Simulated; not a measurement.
# Li2Cl2F4Al2O6, BLYP: a self-consistent calculation at fixed positions

Program: an electronic-structure code (development build), plane waves with its own PAW datasets. The cell is a stack of two films. It was generated, and needn't be a real material.

## Input

Lengths are in Å, energies in eV and positions fractional. Keys for the starting density, mixing and convergence are left out.

```yaml
crystal:
  lattice:
    - [5.007432, 0.010854, -0.014452]
    - [0.015289, 7.023885, -0.032028]
    - [-0.022198, -0.034922, 7.523781]
  atoms:
    - { symbol: Li, position: [0.722888, 0.267082, 0.234951] }
    - { symbol: Cl, position: [0.726003, 0.780381, 0.245633] }
    - { symbol: F, position: [0.966023, 0.890084, 0.236606] }
    - { symbol: F, position: [0.221801, 0.155363, 0.078316] }
    - { symbol: F, position: [0.459098, 0.90355, 0.237448] }
    - { symbol: F, position: [0.714667, 0.641704, 0.075502] }
    - { symbol: Li, position: [0.26237, 0.901288, 0.46664] }
    - { symbol: Al, position: [0.748201, 0.894395, 0.652157] }
    - { symbol: Al, position: [0.256305, 0.908136, 0.853334] }
    - { symbol: O, position: [0.894966, 0.031279, 0.463825] }
    - { symbol: O, position: [0.427674, 0.039234, 0.666538] }
    - { symbol: O, position: [0.961098, 0.031288, 0.831072] }
    - { symbol: O, position: [0.073766, 0.755719, 0.679479] }
    - { symbol: O, position: [0.576834, 0.76812, 0.83281] }
    - { symbol: O, position: [0.633819, 0.762317, 0.468682] }
    - { symbol: Cl, position: [0.256483, 0.400024, 0.464338] }
kpoints:
  mp_grid: { grid: [4, 3, 3], shift: [0.5, 0.0, 0.0] }
magnetization:
  spin_polarized: false
scf:
  occupations: { method: cold, width: 0.089 }
  lower_state_search: "off"
hamiltonian:
  pseudopotentials: { kind: paw }
  xc: blyp
basis:
  ecutwfc: 420
```

## Result

- Free energy: -10302.4230 eV per cell, -643.9014 eV per atom (its zero depends on the PAW datasets)
- Energy extrapolated to zero smearing: -10302.4182 eV per cell
- Valence electrons: 90
- k-points at the start of the run: 18
- Spin: not polarised

Electrons near each atom are the smooth valence density's integral over a sphere (radii in Å: Li 1.40, Cl 1.28, F 0.96, Al 1.40, O 0.95). The spheres may overlap, only waves up to 11 Å⁻¹ are summed, and the values aren't ionic charges.

| Atom | Electrons |
|---|---|
| Li 1 | 2.12 |
| Cl 2 | 8.98 |
| F 3 | 6.96 |
| F 4 | 6.58 |
| F 5 | 6.82 |
| F 6 | 6.77 |
| Li 7 | 3.45 |
| Al 8 | 4.23 |
| Al 9 | 3.46 |
| O 10 | 5.52 |
| O 11 | 5.59 |
| O 12 | 5.58 |
| O 13 | 5.55 |
| O 14 | 5.59 |
| O 15 | 5.72 |
| Cl 16 | 5.95 |

Long-wave Fourier components of the smooth valence density, as its integral over the cell times exp(-iG·r), in electrons:

| h k l | d, Å | Re | Im |
|---|---|---|---|
| 0 0 1 | 7.523 | -6.35 | -8.26 |
| 0 1 0 | 7.024 | 29.5 | 24.3 |
| 0 1 -1 | 5.158 | -3.84 | -2.55 |
| 0 1 1 | 5.111 | -1.12 | -1.24 |
| 1 0 0 | 5.007 | -0.71 | 5.20 |
| 1 0 -1 | 4.180 | -6.59 | 1.39 |
| 1 0 1 | 4.157 | 6.54 | 4.19 |
| 1 1 0 | 4.086 | -12.4 | -8.00 |
| 1 -1 0 | 4.069 | 22.1 | 3.88 |
| 0 0 2 | 3.762 | -7.13 | -4.98 |
| 1 1 -1 | 3.606 | -0.25 | -18.5 |
| 1 -1 1 | 3.580 | 7.80 | -15.0 |
| 1 -1 -1 | 3.578 | 6.26 | 0.71 |
| 1 1 1 | 3.575 | -6.34 | -6.83 |

This state isn't known to be the ground state.
